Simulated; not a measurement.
# Ag4Na2, a composed functional: a self-consistent calculation at fixed positions

Program: an electronic-structure code (development build), plane waves with its own PAW datasets. The cell is strained, with displaced atoms. It was generated, and needn't be a real material.

## Input

Lengths are in Å, energies in eV and positions fractional. Keys for the starting density, mixing and convergence are left out.

```yaml
crystal:
  lattice:
    - [0.008023, 4.09683, 4.163333]
    - [4.105663, 0.028762, 4.142594]
    - [3.95084, 3.921268, 0.183585]
  atoms:
    - { symbol: Ag, position: [0.641789, 0.653686, 0.601455] }
    - { symbol: Ag, position: [0.131773, 0.611958, 0.602606] }
    - { symbol: Ag, position: [0.606284, 0.598834, 0.124716] }
    - { symbol: Ag, position: [0.597867, 0.145086, 0.6578] }
    - { symbol: Na, position: [0.010388, 0.967836, 0.041034] }
    - { symbol: Na, position: [0.244991, 0.269316, 0.231217] }
kpoints:
  mp_grid: { grid: [2, 2, 3], shift: [0, 0, 0] }
magnetization:
  spin_polarized: false
scf:
  occupations: { method: fermi_dirac }
hamiltonian:
  pseudopotentials: { kind: paw }
  xc: { exchange: pbe, correlation: pbe, exx: { coeff: 0.183 } }
basis:
  ecutwfc: 420
```

## Result

The hybrid ran on the mesh above. Its free energy and density were then corrected to a 4×4×4 mesh, by adding the change that a PBE run showed between the two meshes.

- Free energy: -33343.1335 eV per cell, -5557.1889 eV per atom (its zero depends on the PAW datasets)
- Valence electrons: 94
- k-points at the start of the run: 8
- Spin: not polarised

Electrons near each atom are the smooth valence density's integral over a sphere (radii in Å: Ag 1.40, Na 1.40). The spheres may overlap, only waves up to 11 Å⁻¹ are summed, and the values aren't ionic charges.

| Atom | Electrons |
|---|---|
| Ag 1 | 18.06 |
| Ag 2 | 18.08 |
| Ag 3 | 18.11 |
| Ag 4 | 18.05 |
| Na 5 | 8.29 |
| Na 6 | 8.27 |

Long-wave Fourier components of the smooth valence density, as its integral over the cell times exp(-iG·r), in electrons:

| h k l | d, Å | Re | Im |
|---|---|---|---|
| 1 1 1 | 4.730 | -9.55 | -20.1 |
| 1 0 0 | 4.720 | -16.9 | 11.5 |
| 0 1 0 | 4.687 | -17.8 | 14.0 |
| 0 0 1 | 4.452 | -14.3 | 11.3 |
| 1 1 0 | 4.055 | -1.36 | 2.85 |
| 0 1 1 | 4.020 | 5.25 | -1.03 |
| 1 0 1 | 3.989 | -3.45 | -3.57 |
| 2 1 1 | 2.920 | 12.5 | 5.40 |
| 1 2 1 | 2.916 | 12.5 | 15.9 |
| 1 -1 0 | 2.887 | 13.4 | -2.46 |
| 1 0 -1 | 2.797 | 11.8 | 2.87 |
| 1 1 2 | 2.779 | 11.4 | -5.43 |
| 0 1 -1 | 2.772 | 11.6 | -6.06 |
| 2 2 1 | 2.495 | 14.9 | -28.1 |

This state isn't known to be the ground state.
